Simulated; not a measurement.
# CsNbO3, a composed functional: a self-consistent calculation at fixed positions

Program: an electronic-structure code (development build), plane waves with its own PAW datasets. The cell is a crystal's, with a point defect. It was generated, and needn't be a real material.

## Input

Lengths are in Å, energies in eV and positions fractional. Keys for the starting density, mixing and convergence are left out.

```yaml
crystal:
  lattice:
    - [-4.007905, -0.019635, 0.00516]
    - [-0.018111, -2.941861, 2.986759]
    - [0.01053, 2.96155, 3.006309]
  atoms:
    - { symbol: Cs, position: [0.985104, 0.996734, 0.039995] }
    - { symbol: Nb, position: [0.539178, 0.501938, 0.513398] }
    - { symbol: O, position: [0.012475, 0.47719, 0.435415] }
    - { symbol: O, position: [0.499105, 0.962156, 0.482597] }
    - { symbol: O, position: [0.513629, 0.455577, 0.95001] }
kpoints:
  mp_grid: { grid: [5, 4, 4], shift: [0.5, 0.0, 0.5] }
magnetization:
  spin_polarized: false
scf:
  occupations: { method: fermi_dirac }
  lower_state_search: "off"
hamiltonian:
  pseudopotentials: { kind: paw }
  xc: { exchange: { rpbe: 0.25, slater: 0.75 }, correlation: pbe }
basis:
  ecutwfc: 420
```

## Result

- Free energy: -11601.6142 eV per cell, -2320.3228 eV per atom (its zero depends on the PAW datasets)
- Energy extrapolated to zero smearing: -11601.6142 eV per cell
- Valence electrons: 40
- k-points at the start of the run: 40
- Spin: not polarised

Electrons near each atom are the smooth valence density's integral over a sphere (radii in Å: Cs 1.40, Nb 1.40, O 0.95). The spheres may overlap, only waves up to 11 Å⁻¹ are summed, and the values aren't ionic charges.

| Atom | Electrons |
|---|---|
| Cs 1 | 6.82 |
| Nb 2 | 11.91 |
| O 3 | 5.68 |
| O 4 | 5.64 |
| O 5 | 5.67 |

Long-wave Fourier components of the smooth valence density, as the integral over the cell of the density times exp(-iG·r), in electrons:

| h k l | d, Å | Re | Im |
|---|---|---|---|
| 0 0 1 | 4.220 | -8.89 | -1.46 |
| 0 1 0 | 4.192 | -8.82 | -0.69 |
| 1 0 0 | 4.008 | -8.59 | 2.54 |
| 0 1 1 | 2.997 | 5.41 | -3.08 |
| 0 1 -1 | 2.952 | 4.72 | -0.30 |
| 1 0 -1 | 2.913 | 5.39 | 3.22 |
| 1 1 0 | 2.909 | 4.61 | -1.88 |
| 1 0 1 | 2.898 | 4.72 | -4.47 |
| 1 -1 0 | 2.884 | 4.46 | -0.85 |
| 1 1 1 | 2.403 | 6.88 | 6.36 |
| 1 -1 -1 | 2.397 | 5.91 | -4.55 |
| 1 1 -1 | 2.388 | 7.36 | 0.24 |
| 1 -1 1 | 2.366 | 7.68 | 1.35 |
| 0 0 2 | 2.110 | 12.7 | 3.89 |

This state isn't known to be the ground state.
